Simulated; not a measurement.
# Ag2Sn2K2Ga6Lu2, r2SCAN: a self-consistent calculation at fixed positions

Program: an electronic-structure code (development build), plane waves with its own PAW datasets. The cell is a stack of two films. It was generated, and needn't be a real material.

## Input

Lengths are in Å, energies in eV and positions fractional. Keys for the starting density, mixing and convergence are left out.

```yaml
crystal:
  lattice:
    - [4.395783, -0.128034, -0.096176]
    - [0.128034, -4.120726, -0.044978]
    - [-0.365226, 0.170804, 15.422212]
  atoms:
    - { symbol: Ag, position: [0.08061, 0.136734, 0.050023] }
    - { symbol: Ag, position: [0.652887, 0.658969, 0.05193] }
    - { symbol: Sn, position: [0.603054, 0.226953, 0.156943] }
    - { symbol: Sn, position: [0.096787, 0.69134, 0.430082] }
    - { symbol: K, position: [0.57318, 0.164757, 0.378107] }
    - { symbol: K, position: [0.130734, 0.732659, 0.212763] }
    - { symbol: Ga, position: [0.19728, 0.290495, 0.547388] }
    - { symbol: Ga, position: [0.145423, 0.316152, 0.788245] }
    - { symbol: Ga, position: [0.146355, 0.788333, 0.664342] }
    - { symbol: Ga, position: [0.175257, 0.821496, 0.908824] }
    - { symbol: Ga, position: [0.678562, 0.328427, 0.676059] }
    - { symbol: Ga, position: [0.609177, 0.307049, 0.91511] }
    - { symbol: Lu, position: [0.66407, 0.827168, 0.569138] }
    - { symbol: Lu, position: [0.633897, 0.8689, 0.788243] }
kpoints:
  mp_grid: { grid: [4, 5, 2], shift: [0.5, 0.5, 0.5] }
magnetization:
  spin_polarized: false
scf:
  occupations: { method: cold, width: 0.1798 }
  lower_state_search: "off"
hamiltonian:
  pseudopotentials: { kind: paw }
  xc: r2scan
basis:
  ecutwfc: 500
```

## Result

- Free energy: -82598.3848 eV per cell, -5899.8846 eV per atom (its zero depends on the PAW datasets)
- Energy extrapolated to zero smearing: -82598.3829 eV per cell
- Valence electrons: 212
- k-points at the start of the run: 20
- Spin: not polarised

Electrons near each atom are the smooth valence density's integral over a sphere (radii in Å: Ag 1.40, Sn 1.40, K 1.40, Ga 1.40, Lu 1.40). The spheres may overlap, only waves up to 11 Å⁻¹ are summed, and the values aren't ionic charges.

| Atom | Electrons |
|---|---|
| Ag 1 | 18.22 |
| Ag 2 | 18.30 |
| Sn 3 | 12.48 |
| Sn 4 | 12.50 |
| K 5 | 8.00 |
| K 6 | 8.00 |
| Ga 7 | 12.27 |
| Ga 8 | 12.17 |
| Ga 9 | 12.29 |
| Ga 10 | 12.07 |
| Ga 11 | 12.41 |
| Ga 12 | 12.08 |
| Lu 13 | 23.25 |
| Lu 14 | 23.19 |

Long-wave Fourier components of the smooth valence density, as its integral over the cell times exp(-iG·r), in electrons:

| h k l | d, Å | Re | Im |
|---|---|---|---|
| 0 0 1 | 15.408 | 10.2 | 42.7 |
| 0 0 2 | 7.704 | 16.3 | -25.7 |
| 0 0 3 | 5.136 | -9.27 | -14.0 |
| 1 0 0 | 4.386 | -12.2 | 16.2 |
| 1 0 -1 | 4.269 | 6.26 | 12.6 |
| 1 0 1 | 4.170 | -11.1 | -4.96 |
| 0 1 0 | 4.115 | 16.5 | 14.8 |
| 0 1 -1 | 3.995 | 12.6 | -23.2 |
| 0 1 1 | 3.956 | -10.1 | -5.31 |
| 1 0 -2 | 3.887 | -7.34 | -5.13 |
| 0 0 4 | 3.852 | -6.09 | -24.2 |
| 1 0 2 | 3.741 | 23.3 | -1.62 |
| 0 1 -2 | 3.660 | -2.94 | 3.35 |
| 0 1 2 | 3.600 | -3.34 | 3.12 |

This state isn't known to be the ground state.
